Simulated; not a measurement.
# Li8Ca4, r2SCAN: a self-consistent calculation at fixed positions

Program: an electronic-structure code (development build), plane waves with its own PAW datasets. The cell is disordered. It was generated, and needn't be a real material.

## Input

Lengths are in Å, energies in eV and positions fractional. Keys for the starting density, mixing and convergence are left out.

```yaml
crystal:
  lattice:
    - [9.008173, 1.120264, 0.050135]
    - [-0.002425, 6.85932, 1.457707]
    - [1.178461, -1.778412, 5.502238]
  atoms:
    - { symbol: Li, position: [0.986126, 0.468509, 0.090323] }
    - { symbol: Li, position: [0.000391, 0.279595, 0.557527] }
    - { symbol: Li, position: [0.421168, 0.732877, 0.635317] }
    - { symbol: Li, position: [0.654657, 0.3665, 0.887233] }
    - { symbol: Li, position: [0.189269, 0.940525, 0.000627] }
    - { symbol: Li, position: [0.709344, 0.50407, 0.433218] }
    - { symbol: Ca, position: [0.090397, 0.798855, 0.502156] }
    - { symbol: Ca, position: [0.324715, 0.307367, 0.223943] }
    - { symbol: Ca, position: [0.53199, 0.809204, 0.117369] }
    - { symbol: Ca, position: [0.834308, 0.074185, 0.1719] }
    - { symbol: Li, position: [0.439226, 0.160861, 0.676679] }
    - { symbol: Li, position: [0.735801, 0.948963, 0.680884] }
kpoints:
  mp_grid: { grid: [2, 3, 3], shift: [0.5, 0.0, 0.5] }
magnetization:
  spin_polarized: false
scf:
  occupations: { method: fermi_dirac }
  lower_state_search: "off"
hamiltonian:
  pseudopotentials: { kind: paw }
  xc: r2scan
basis:
  ecutwfc: 500
```

## Result

- Free energy: -8925.9559 eV per cell, -743.8297 eV per atom (its zero depends on the PAW datasets)
- Energy extrapolated to zero smearing: -8925.8397 eV per cell
- Valence electrons: 64
- k-points at the start of the run: 9
- Spin: not polarised

Electrons near each atom are the smooth valence density's integral over a sphere (radii in Å: Li 1.40, Ca 1.40). The spheres may overlap, only waves up to 11 Å⁻¹ are summed, and the values aren't ionic charges.

| Atom | Electrons |
|---|---|
| Li 1 | 2.39 |
| Li 2 | 2.44 |
| Li 3 | 2.48 |
| Li 4 | 2.46 |
| Li 5 | 2.50 |
| Li 6 | 2.44 |
| Ca 7 | 8.29 |
| Ca 8 | 8.29 |
| Ca 9 | 8.31 |
| Ca 10 | 8.33 |
| Li 11 | 2.43 |
| Li 12 | 2.50 |

Long-wave Fourier components of the smooth valence density, as its integral over the cell times exp(-iG·r), in electrons:

| h k l | d, Å | Re | Im |
|---|---|---|---|
| 1 0 0 | 8.862 | -1.73 | -0.29 |
| 0 1 0 | 6.907 | 9.01 | 1.46 |
| 1 1 0 | 5.863 | 3.48 | 2.71 |
| 0 0 1 | 5.775 | 1.10 | -13.9 |
| 1 0 1 | 5.295 | -8.85 | 5.13 |
| 1 -1 0 | 5.110 | 1.33 | 4.78 |
| 0 1 -1 | 4.728 | 6.87 | -3.23 |
| 1 0 -1 | 4.482 | -7.07 | 4.17 |
| 2 0 0 | 4.431 | 2.54 | 1.42 |
| 1 -1 1 | 4.263 | 8.78 | 3.49 |
| 0 1 1 | 4.183 | -1.37 | -5.11 |
| 1 1 1 | 4.144 | -2.02 | -1.88 |
| 1 1 -1 | 4.085 | -6.84 | -7.34 |
| 2 1 0 | 3.994 | 13.4 | 11.6 |

This state isn't known to be the ground state.
